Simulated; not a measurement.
# Ca2Ni2Ge2H2, PBE: a self-consistent calculation at fixed positions

Program: an electronic-structure code (development build), plane waves with its own PAW datasets. The cell is disordered. It was generated, and needn't be a real material.

## Input

Lengths are in Å, energies in eV and positions fractional. Keys for the starting density, mixing and convergence are left out.

```yaml
crystal:
  lattice:
    - [4.970707, 0.043349, 0.492649]
    - [-0.795661, 5.011756, -0.37339]
    - [-0.775061, 0.519189, 4.957782]
  atoms:
    - { symbol: Ca, position: [0.649567, 0.650782, 0.794834] }
    - { symbol: Ca, position: [0.213902, 0.46421, 0.236089] }
    - { symbol: Ni, position: [0.995867, 0.923062, 0.402257] }
    - { symbol: Ni, position: [0.180994, 0.929095, 0.905687] }
    - { symbol: Ge, position: [0.744023, 0.152041, 0.021183] }
    - { symbol: Ge, position: [0.508141, 0.146317, 0.578402] }
    - { symbol: H, position: [0.3309, 0.797827, 0.515594] }
    - { symbol: H, position: [0.82176, 0.237548, 0.381729] }
kpoints:
  mp_grid: { grid: [4, 4, 4], shift: [0.5, 0.5, 0.5] }
magnetization:
  spin_polarized: false
scf:
  occupations: { method: fermi_dirac }
  lower_state_search: "off"
hamiltonian:
  pseudopotentials: { kind: paw }
  xc: pbe
basis:
  ecutwfc: 420
```

## Result

- Free energy: -23933.2273 eV per cell, -2991.6534 eV per atom (its zero depends on the PAW datasets)
- Energy extrapolated to zero smearing: -23933.1582 eV per cell
- Valence electrons: 86
- k-points at the start of the run: 32
- Spin: not polarised

Electrons near each atom are the smooth valence density's integral over a sphere (radii in Å: Ca 1.40, Ni 1.38, Ge 1.40, H 0.66). The spheres may overlap, only waves up to 11 Å⁻¹ are summed, and the values aren't ionic charges.

| Atom | Electrons |
|---|---|
| Ca 1 | 8.67 |
| Ca 2 | 8.60 |
| Ni 3 | 17.50 |
| Ni 4 | 17.46 |
| Ge 5 | 13.06 |
| Ge 6 | 13.10 |
| H 7 | 0.64 |
| H 8 | 0.65 |

Long-wave Fourier components of the smooth valence density, as its integral over the cell times exp(-iG·r), in electrons:

| h k l | d, Å | Re | Im |
|---|---|---|---|
| 0 0 1 | 5.032 | 2.92 | 3.05 |
| 0 1 0 | 5.022 | 31.4 | -0.31 |
| 1 0 0 | 4.930 | 7.71 | -2.87 |
| 1 -1 0 | 3.820 | 2.38 | -16.8 |
| 0 1 1 | 3.638 | -4.84 | 4.51 |
| 1 0 -1 | 3.608 | 3.29 | 15.2 |
| 0 1 -1 | 3.477 | 2.71 | -4.95 |
| 1 0 1 | 3.441 | -0.54 | -15.3 |
| 1 1 0 | 3.278 | 22.2 | 11.3 |
| 1 -1 -1 | 3.153 | -24.9 | 8.87 |
| 1 -1 1 | 2.943 | 3.75 | 2.05 |
| 1 1 -1 | 2.749 | -5.42 | -9.69 |
| 1 1 1 | 2.744 | 24.0 | -17.6 |
| 0 0 2 | 2.516 | 13.7 | 15.7 |

This state isn't known to be the ground state.
